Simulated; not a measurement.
# IrSiCu2S4, revPBE: a self-consistent calculation at fixed positions

Program: an electronic-structure code (development build), plane waves with its own PAW datasets. The cell is a known structure type with other elements put in, at an estimated volume. It was generated, and needn't be a real material.

## Input

Lengths are in Å, energies in eV and positions fractional. Keys for the starting density, mixing and convergence are left out.

```yaml
crystal:
  lattice:
    - [0.0, 5.271182, 0.0]
    - [5.271182, 0.0, 0.0]
    - [2.635591, 2.635591, -5.164645]
  atoms:
    - { symbol: Ir, position: [0.0, 0.0, 0.0] }
    - { symbol: Si, position: [0.5, 0.5, 0.0] }
    - { symbol: Cu, position: [0.75, 0.25, 0.5] }
    - { symbol: Cu, position: [0.25, 0.75, 0.5] }
    - { symbol: S, position: [0.3931, 0.3931, 0.7534] }
    - { symbol: S, position: [0.6069, 0.1465, 0.2466] }
    - { symbol: S, position: [0.8535, 0.8535, 0.7534] }
    - { symbol: S, position: [0.1465, 0.6069, 0.2466] }
kpoints:
  mp_grid: { grid: [4, 4, 4], shift: [0.0, 0.0, 0.0] }
magnetization:
  spin_polarized: false
scf:
  occupations: { method: fermi_dirac }
  lower_state_search: "off"
hamiltonian:
  pseudopotentials: { kind: paw }
  xc: revpbe
basis:
  ecutwfc: 420
```

## Result

- Free energy: -29460.2647 eV per cell, -3682.5331 eV per atom (its zero depends on the PAW datasets)
- Energy extrapolated to zero smearing: -29460.1840 eV per cell
- Valence electrons: 83
- k-points at the start of the run: 13
- Spin: not polarised

Electrons near each atom are the smooth valence density's integral over a sphere (radii in Å: Ir 1.40, Si 1.40, Cu 1.40, S 1.32). The spheres may overlap, only waves up to 11 Å⁻¹ are summed, and the values aren't ionic charges.

| Atom | Electrons |
|---|---|
| Ir 1 | 16.02 |
| Si 2 | 4.15 |
| Cu 3 | 18.82 |
| Cu 4 | 18.82 |
| S 5 | 5.61 |
| S 6 | 5.61 |
| S 7 | 5.61 |
| S 8 | 5.61 |

Long-wave Fourier components of the smooth valence density, as its integral over the cell times exp(-iG·r), in electrons:

| h k l | d, Å | Re | Im |
|---|---|---|---|
| 0 0 1 | 5.165 | -17.4 | 0.00 |
| 0 1 0 | 4.695 | 9.68 | 0.00 |
| 1 0 0 | 4.695 | 9.68 | 0.00 |
| 0 1 1 | 4.695 | 9.68 | 0.00 |
| 1 0 1 | 4.695 | 9.68 | 0.00 |
| 1 1 1 | 3.727 | -18.0 | 0.00 |
| 1 -1 0 | 3.727 | -18.0 | 0.00 |
| 1 1 0 | 3.022 | 40.2 | 10.3 |
| 1 -1 1 | 3.022 | 40.2 | 10.3 |
| 1 -1 -1 | 3.022 | 40.2 | -10.3 |
| 1 1 2 | 3.022 | 40.2 | -10.3 |
| 0 1 -1 | 2.883 | 9.52 | 0.00 |
| 1 0 -1 | 2.883 | 9.52 | 0.00 |
| 0 1 2 | 2.883 | 9.52 | 0.00 |

This state isn't known to be the ground state.
